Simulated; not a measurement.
# S4GeHgCu2, r2SCAN: a self-consistent calculation at fixed positions

Program: an electronic-structure code (development build), plane waves with its own PAW datasets. The cell is a slab in vacuum. It was generated, and needn't be a real material.

## Input

Lengths are in Å, energies in eV and positions fractional. Keys for the starting density, mixing and convergence are left out.

```yaml
crystal:
  lattice:
    - [10.121077, 0.0, 0.0]
    - [1.514424, -5.267848, 0.0]
    - [0.0, 0.0, 19.67597242]
  atoms:
    - { symbol: S, position: [0.152463, 0.182705, 0.55178468] }
    - { symbol: S, position: [0.522454, 0.000677, 0.507888] }
    - { symbol: S, position: [0.896339, 0.779107, 0.47458143] }
    - { symbol: S, position: [0.300606, 0.579384, 0.43199898] }
    - { symbol: Ge, position: [0.327297, 0.330941, 0.52924267] }
    - { symbol: Hg, position: [0.084941, 0.957858, 0.45414218] }
    - { symbol: Cu, position: [0.710551, 0.119518, 0.49054928] }
    - { symbol: Cu, position: [0.947752, 0.518538, 0.56800102] }
kpoints:
  mp_grid: { grid: [2, 4, 1], shift: [0.5, 0.5, 0.0] }
magnetization:
  spin_polarized: false
scf:
  occupations: { method: fermi_dirac }
  lower_state_search: "off"
hamiltonian:
  pseudopotentials: { kind: paw }
  xc: r2scan
efield:
  axis: 3
  dipole_correction: true
basis:
  ecutwfc: 500
```

## Result

- Free energy: -35013.3331 eV per cell, -4376.6666 eV per atom (its zero depends on the PAW datasets)
- Energy extrapolated to zero smearing: -35013.2857 eV per cell
- Valence electrons: 96
- k-points at the start of the run: 4
- Spin: not polarised

Electrons near each atom are the smooth valence density's integral over a sphere (radii in Å: S 1.32, Ge 1.40, Hg 1.40, Cu 1.40). The spheres may overlap, only waves up to 11 Å⁻¹ are summed, and the values aren't ionic charges.

| Atom | Electrons |
|---|---|
| S 1 | 5.38 |
| S 2 | 5.22 |
| S 3 | 5.32 |
| S 4 | 5.15 |
| Ge 5 | 12.95 |
| Hg 6 | 18.58 |
| Cu 7 | 18.37 |
| Cu 8 | 18.22 |

Long-wave Fourier components of the smooth valence density, as its integral over the cell times exp(-iG·r), in electrons:

| h k l | d, Å | Re | Im |
|---|---|---|---|
| 0 0 1 | 19.676 | -91.1 | 2.34 |
| 0 0 2 | 9.838 | 77.7 | -4.05 |
| 1 0 0 | 9.727 | 23.2 | -3.37 |
| 1 0 1 | 8.720 | -23.0 | 4.98 |
| 1 0 -1 | 8.720 | -18.7 | -0.01 |
| 1 0 2 | 6.917 | 17.8 | -4.01 |
| 1 0 -2 | 6.917 | 10.9 | 3.83 |
| 0 0 3 | 6.559 | -58.8 | 4.60 |
| 1 0 3 | 5.438 | -8.39 | 0.47 |
| 1 0 -3 | 5.438 | -1.85 | -6.69 |
| 1 1 0 | 5.284 | -4.65 | 21.2 |
| 0 1 0 | 5.268 | 9.34 | -13.1 |
| 1 1 1 | 5.103 | 6.32 | -36.2 |
| 1 1 -1 | 5.103 | 1.29 | -6.09 |

This state isn't known to be the ground state.
